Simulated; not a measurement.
# Se2KCo2, PBE: a self-consistent calculation at fixed positions

Program: an electronic-structure code (development build), plane waves with its own PAW datasets. The cell is a known structure type with other elements put in, at an estimated volume. It was generated, and needn't be a real material.

## Input

Lengths are in Å, energies in eV and positions fractional. Keys for the starting density, mixing and convergence are left out.

```yaml
crystal:
  lattice:
    - [0.0, 3.964437, 0.0]
    - [3.964437, 0.0, 0.0]
    - [1.982218, 1.982218, -6.825554]
  atoms:
    - { symbol: Se, position: [0.36, 0.36, 0.28] }
    - { symbol: Se, position: [0.64, 0.64, 0.72] }
    - { symbol: K, position: [0.0, 0.0, 0.0] }
    - { symbol: Co, position: [0.75, 0.25, 0.5] }
    - { symbol: Co, position: [0.25, 0.75, 0.5] }
kpoints:
  mp_grid: { grid: [5, 5, 3], shift: [0.5, 0.5, 0.5] }
magnetization:
  spin_polarized: false
scf:
  occupations: { method: fermi_dirac }
  lower_state_search: "off"
hamiltonian:
  pseudopotentials: { kind: paw }
  xc: pbe
basis:
  ecutwfc: 420
```

## Result

- Free energy: -22730.0566 eV per cell, -4546.0113 eV per atom (its zero depends on the PAW datasets)
- Energy extrapolated to zero smearing: -22729.9262 eV per cell
- Valence electrons: 75
- k-points at the start of the run: 24
- Spin: not polarised

Electrons near each atom are the smooth valence density's integral over a sphere (radii in Å: Se 1.40, K 1.40, Co 1.39). The spheres may overlap, only waves up to 11 Å⁻¹ are summed, and the values aren't ionic charges.

| Atom | Electrons |
|---|---|
| Se 1 | 15.08 |
| Se 2 | 15.08 |
| K 3 | 7.81 |
| Co 4 | 16.49 |
| Co 5 | 16.49 |

Long-wave Fourier components of the smooth valence density, as its integral over the cell times exp(-iG·r), in electrons:

| h k l | d, Å | Re | Im |
|---|---|---|---|
| 0 0 1 | 6.826 | -29.6 | 0.00 |
| 0 1 0 | 3.807 | -9.78 | 0.00 |
| 1 0 0 | 3.807 | -9.78 | 0.00 |
| 0 1 1 | 3.807 | -9.78 | 0.00 |
| 1 0 1 | 3.807 | -9.78 | 0.00 |
| 0 0 2 | 3.413 | 10.4 | 0.00 |
| 0 1 2 | 2.989 | 23.9 | 0.00 |
| 0 1 -1 | 2.989 | 23.9 | 0.00 |
| 1 0 2 | 2.989 | 23.9 | 0.00 |
| 1 0 -1 | 2.989 | 23.9 | 0.00 |
| 1 1 1 | 2.803 | 1.26 | 0.00 |
| 1 -1 0 | 2.803 | 1.26 | 0.00 |
| 1 1 0 | 2.593 | 23.9 | 0.00 |
| 1 1 2 | 2.593 | 23.9 | 0.00 |

This state isn't known to be the ground state.
